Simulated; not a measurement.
# Ba2O4F2Sb2, a composed functional: a self-consistent calculation at fixed positions

Program: an electronic-structure code (development build), plane waves with its own PAW datasets. The cell is a known structure type with other elements put in, at an estimated volume. It was generated, and needn't be a real material.

## Input

Lengths are in Å, energies in eV and positions fractional. Keys for the starting density, mixing and convergence are left out.

```yaml
crystal:
  lattice:
    - [5.585653, 0.0, 0.0]
    - [2.792826, -6.108502, 0.0]
    - [0.0, 0.0, -5.265736]
  atoms:
    - { symbol: Ba, position: [0.8711, 0.2578, 0.75] }
    - { symbol: Ba, position: [0.1289, 0.7422, 0.25] }
    - { symbol: O, position: [0.2839, 0.0, 0.0] }
    - { symbol: O, position: [0.7161, 0.0, 0.5] }
    - { symbol: O, position: [0.7161, 0.0, 0.0] }
    - { symbol: O, position: [0.2839, 0.0, 0.5] }
    - { symbol: F, position: [0.2468, 0.5064, 0.75] }
    - { symbol: F, position: [0.7532, 0.4936, 0.25] }
    - { symbol: Sb, position: [0.5694, 0.8612, 0.75] }
    - { symbol: Sb, position: [0.4306, 0.1388, 0.25] }
kpoints:
  mp_grid: { grid: [4, 3, 4], shift: [0.5, 0.5, 0.0] }
magnetization:
  spin_polarized: false
scf:
  occupations: { method: methfessel_paxton, width: 0.0275 }
  lower_state_search: "off"
hamiltonian:
  pseudopotentials: { kind: paw }
  xc:
    exchange: { pbe: { weight: 1.0, kappa: 0.664, mu: 0.195 } }
    correlation: pbesol
basis:
  ecutwfc: 420
```

## Result

- Free energy: -28691.8421 eV per cell, -2869.1842 eV per atom (its zero depends on the PAW datasets)
- Energy extrapolated to zero smearing: -28691.8421 eV per cell
- Valence electrons: 88
- k-points at the start of the run: 18
- Spin: not polarised

Electrons near each atom are the smooth valence density's integral over a sphere (radii in Å: Ba 1.40, O 0.95, F 0.96, Sb 1.40). The spheres may overlap, only waves up to 11 Å⁻¹ are summed, and the values aren't ionic charges.

| Atom | Electrons |
|---|---|
| Ba 1 | 7.39 |
| Ba 2 | 7.39 |
| O 3 | 5.84 |
| O 4 | 5.84 |
| O 5 | 5.84 |
| O 6 | 5.84 |
| F 7 | 6.62 |
| F 8 | 6.62 |
| Sb 9 | 13.77 |
| Sb 10 | 13.77 |

Long-wave Fourier components of the smooth valence density, as its integral over the cell times exp(-iG·r), in electrons:

| h k l | d, Å | Re | Im |
|---|---|---|---|
| 0 1 0 | 6.109 | 24.7 | 0.00 |
| 1 0 0 | 5.080 | -17.0 | 0.00 |
| 1 1 0 | 5.080 | -17.0 | 0.00 |
| 0 1 1 | 3.988 | -6.49 | 0.00 |
| 0 1 -1 | 3.988 | 6.49 | 0.00 |
| 1 0 1 | 3.656 | -3.39 | 0.00 |
| 1 0 -1 | 3.656 | 3.39 | 0.00 |
| 1 1 1 | 3.656 | 3.39 | 0.00 |
| 1 1 -1 | 3.656 | -3.39 | 0.00 |
| 1 2 0 | 3.291 | -15.3 | 0.00 |
| 1 -1 0 | 3.291 | -15.3 | 0.00 |
| 0 2 0 | 3.054 | 19.1 | 0.00 |
| 2 1 0 | 2.793 | 17.6 | 0.00 |
| 1 2 1 | 2.791 | 30.7 | 0.00 |

This state isn't known to be the ground state.
